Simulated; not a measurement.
# Au4Cd4Sr4, a composed functional: a self-consistent calculation at fixed positions

Program: an electronic-structure code (development build), plane waves with its own PAW datasets. The cell is a known structure type with other elements put in, then strained and with its atoms displaced. It was generated, and needn't be a real material.

## Input

Lengths are in Å, energies in eV and positions fractional. Keys for the starting density, mixing and convergence are left out.

```yaml
crystal:
  lattice:
    - [7.972801, 0.23483, 0.096614]
    - [0.138806, 4.558447, 0.061203]
    - [0.110178, 0.11808, 8.919653]
  atoms:
    - { symbol: Au, position: [0.308304, 0.242805, 0.366104] }
    - { symbol: Au, position: [0.234713, 0.816353, 0.837739] }
    - { symbol: Au, position: [0.753683, 0.188637, 0.130881] }
    - { symbol: Au, position: [0.756267, 0.708728, 0.604308] }
    - { symbol: Cd, position: [0.113882, 0.26475, 0.063153] }
    - { symbol: Cd, position: [0.373778, 0.753631, 0.616307] }
    - { symbol: Cd, position: [0.654394, 0.22299, 0.481712] }
    - { symbol: Cd, position: [0.860115, 0.727967, 0.887484] }
    - { symbol: Sr, position: [0.998894, 0.26957, 0.648334] }
    - { symbol: Sr, position: [0.511162, 0.754966, 0.167648] }
    - { symbol: Sr, position: [0.524677, 0.246517, 0.814571] }
    - { symbol: Sr, position: [0.969013, 0.724176, 0.344323] }
kpoints:
  mp_grid: { grid: [3, 4, 2], shift: [0.0, 0.0, 0.5] }
magnetization:
  spin_polarized: false
scf:
  occupations: { method: fermi_dirac, width: 0.0547 }
  lower_state_search: "off"
hamiltonian:
  pseudopotentials: { kind: paw }
  xc: { exchange: { slater: 0.29, b88: 0.71 }, correlation: vwn5 }
basis:
  ecutwfc: 420
```

## Result

- Free energy: -99948.6429 eV per cell, -8329.0536 eV per atom (its zero depends on the PAW datasets)
- Energy extrapolated to zero smearing: -99948.6136 eV per cell
- Valence electrons: 196
- k-points at the start of the run: 12
- Spin: not polarised

Electrons near each atom are the smooth valence density's integral over a sphere (radii in Å: Au 1.40, Cd 1.40, Sr 1.40). The spheres may overlap, only waves up to 11 Å⁻¹ are summed, and the values aren't ionic charges.

| Atom | Electrons |
|---|---|
| Au 1 | 17.79 |
| Au 2 | 18.06 |
| Au 3 | 17.86 |
| Au 4 | 18.10 |
| Cd 5 | 18.69 |
| Cd 6 | 19.08 |
| Cd 7 | 18.90 |
| Cd 8 | 18.79 |
| Sr 9 | 8.15 |
| Sr 10 | 8.06 |
| Sr 11 | 8.08 |
| Sr 12 | 8.08 |

Long-wave Fourier components of the smooth valence density, as its integral over the cell times exp(-iG·r), in electrons:

| h k l | d, Å | Re | Im |
|---|---|---|---|
| 0 0 1 | 8.915 | -7.99 | 15.4 |
| 1 0 0 | 7.960 | -1.19 | 9.19 |
| 1 0 1 | 6.008 | 31.2 | -5.26 |
| 1 0 -1 | 5.870 | 27.3 | -6.36 |
| 0 1 0 | 4.551 | 6.55 | -0.67 |
| 0 0 2 | 4.458 | 13.7 | -10.4 |
| 0 1 1 | 4.096 | -43.8 | -4.21 |
| 1 1 0 | 4.056 | -5.86 | -1.33 |
| 0 1 -1 | 4.012 | 52.6 | 0.84 |
| 2 0 0 | 3.980 | -36.7 | 9.31 |
| 1 0 2 | 3.929 | 22.7 | 21.4 |
| 1 -1 0 | 3.854 | -6.11 | -5.81 |
| 1 0 -2 | 3.851 | -15.7 | 9.11 |
| 1 1 1 | 3.741 | 8.27 | 1.62 |

This state isn't known to be the ground state.
